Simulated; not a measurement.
# B3EuPd2, PBE +U: a self-consistent calculation at fixed positions

Program: an electronic-structure code (development build), plane waves with its own PAW datasets. The cell is a known structure type with other elements put in, then strained and with its atoms displaced. It was generated, and needn't be a real material.

## Input

Lengths are in Å, energies in eV and positions fractional. Keys for the starting density, mixing and convergence are left out.

```yaml
crystal:
  lattice:
    - [4.92563, 0.280025, 0.034537]
    - [-2.220306, 4.233026, 0.092931]
    - [0.027127, 0.099945, 3.813208]
  atoms:
    - { symbol: B, position: [0.512012, 0.010552, 0.481229] }
    - { symbol: B, position: [0.510796, 0.507099, 0.505494] }
    - { symbol: B, position: [0.984042, 0.492646, 0.496085] }
    - { symbol: Eu, position: [0.987067, 0.985836, 0.003679] }
    - { symbol: Pd, position: [0.337412, 0.675924, 0.004683] }
    - { symbol: Pd, position: [0.663011, 0.332659, 0.985325] }
kpoints:
  mp_grid: { grid: [4, 4, 5], shift: [0.0, 0.0, 0.0] }
magnetization:
  spin_polarized: true
scf:
  occupations: { method: cold, width: 0.0949 }
hamiltonian:
  pseudopotentials: { kind: paw }
  xc: pbe
  hubbard:
    projectors: all-electron-ortho-atomic
    sites: [{ species: Pd, l: d, u_eff: 3.85 }]
basis:
  ecutwfc: 420
```

## Result

- Free energy: -23174.6375 eV per cell, -3862.4396 eV per atom (its zero depends on the PAW datasets)
- Energy extrapolated to zero smearing: -23174.6413 eV per cell
- Valence electrons: 62
- k-points at the start of the run: 42
- Spin: collinear
- Total spin moment of the cell: about 6.6 μB

Electrons near each atom are the smooth valence density's integral over a sphere (radii in Å: B 1.15, Eu 1.40, Pd 1.40). The spheres may overlap, only waves up to 11 Å⁻¹ are summed, and the values aren't ionic charges. The spin moments are the program's own, from other spheres that don't overlap.

| Atom | Electrons | Spin moment, μB |
|---|---|---|
| B 1 | 2.41 | -0.02 |
| B 2 | 2.45 | -0.01 |
| B 3 | 2.38 | -0.03 |
| Eu 4 | 14.92 | 6.46 |
| Pd 5 | 17.62 | 0.00 |
| Pd 6 | 17.71 | -0.01 |

Long-wave Fourier components of the smooth valence density, as its integral over the cell times exp(-iG·r), in electrons:

| h k l | d, Å | Re | Im |
|---|---|---|---|
| 1 0 0 | 4.490 | -4.63 | 1.57 |
| 0 1 0 | 4.348 | -3.22 | 1.36 |
| 1 -1 0 | 4.080 | -4.08 | -0.58 |
| 0 0 1 | 3.809 | 33.6 | 0.39 |
| 1 0 1 | 2.956 | -2.43 | -0.09 |
| 0 1 1 | 2.939 | 1.11 | 0.50 |
| 1 0 -1 | 2.856 | -0.15 | 0.94 |
| 1 -1 -1 | 2.806 | -2.12 | 0.09 |
| 0 1 -1 | 2.796 | -1.42 | 1.92 |
| 1 -1 1 | 2.763 | 0.19 | -0.56 |
| 1 1 0 | 2.627 | 28.0 | 0.74 |
| 2 -1 0 | 2.451 | 26.2 | 0.92 |
| 1 -2 0 | 2.382 | 25.3 | 0.21 |
| 2 0 0 | 2.245 | 0.82 | 1.12 |

This state isn't known to be the ground state.
